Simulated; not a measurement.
# Co2Nd2Sb2, PBE: a self-consistent calculation at fixed positions

Program: an electronic-structure code (development build), plane waves with its own PAW datasets. The cell is a known structure type with other elements put in, at an estimated volume. It was generated, and needn't be a real material.

## Input

Lengths are in Å, energies in eV and positions fractional. Keys for the starting density, mixing and convergence are left out.

```yaml
crystal:
  lattice:
    - [4.715235, 0.0, 0.0]
    - [0.0, 4.715235, 0.0]
    - [0.0, 0.0, 7.742186]
  atoms:
    - { symbol: Co, position: [0.0, 0.0, 0.0] }
    - { symbol: Co, position: [0.5, 0.5, 0.0] }
    - { symbol: Nd, position: [0.5, 0.0, 0.63839] }
    - { symbol: Nd, position: [0.0, 0.5, 0.36161] }
    - { symbol: Sb, position: [0.5, 0.0, 0.22429] }
    - { symbol: Sb, position: [0.0, 0.5, 0.77571] }
kpoints:
  mp_grid: { grid: [4, 4, 3], shift: [0.5, 0.5, 0.0] }
magnetization:
  spin_polarized: false
scf:
  occupations: { method: fermi_dirac, width: 0.1257 }
  lower_state_search: "off"
hamiltonian:
  pseudopotentials: { kind: paw }
  xc: pbe
basis:
  ecutwfc: 420
```

## Result

- Free energy: -37880.5043 eV per cell, -6313.4174 eV per atom (its zero depends on the PAW datasets)
- Energy extrapolated to zero smearing: -37879.4068 eV per cell
- Valence electrons: 92
- k-points at the start of the run: 6
- Spin: not polarised

Electrons near each atom are the smooth valence density's integral over a sphere (radii in Å: Co 1.39, Nd 1.40, Sb 1.40). The spheres may overlap, only waves up to 11 Å⁻¹ are summed, and the values aren't ionic charges.

| Atom | Electrons |
|---|---|
| Co 1 | 16.03 |
| Co 2 | 16.03 |
| Nd 3 | 11.45 |
| Nd 4 | 11.45 |
| Sb 5 | 13.03 |
| Sb 6 | 13.03 |

Long-wave Fourier components of the smooth valence density, as its integral over the cell times exp(-iG·r), in electrons:

| h k l | d, Å | Re | Im |
|---|---|---|---|
| 0 0 1 | 7.742 | 21.0 | 0.00 |
| 0 1 1 | 4.027 | 0.00 | -8.14 |
| 0 1 -1 | 4.027 | 0.00 | 8.14 |
| 1 0 1 | 4.027 | 0.00 | 8.14 |
| 1 0 -1 | 4.027 | 0.00 | -8.14 |
| 0 0 2 | 3.871 | 5.01 | 0.00 |
| 1 1 0 | 3.334 | -7.51 | 0.00 |
| 1 -1 0 | 3.334 | -7.51 | 0.00 |
| 1 1 1 | 3.062 | 31.2 | 0.00 |
| 1 1 -1 | 3.062 | 31.2 | 0.00 |
| 1 -1 1 | 3.062 | 31.2 | 0.00 |
| 1 -1 -1 | 3.062 | 31.2 | 0.00 |
| 0 1 2 | 2.992 | 0.00 | -18.3 |
| 0 1 -2 | 2.992 | 0.00 | 18.3 |

This state isn't known to be the ground state.
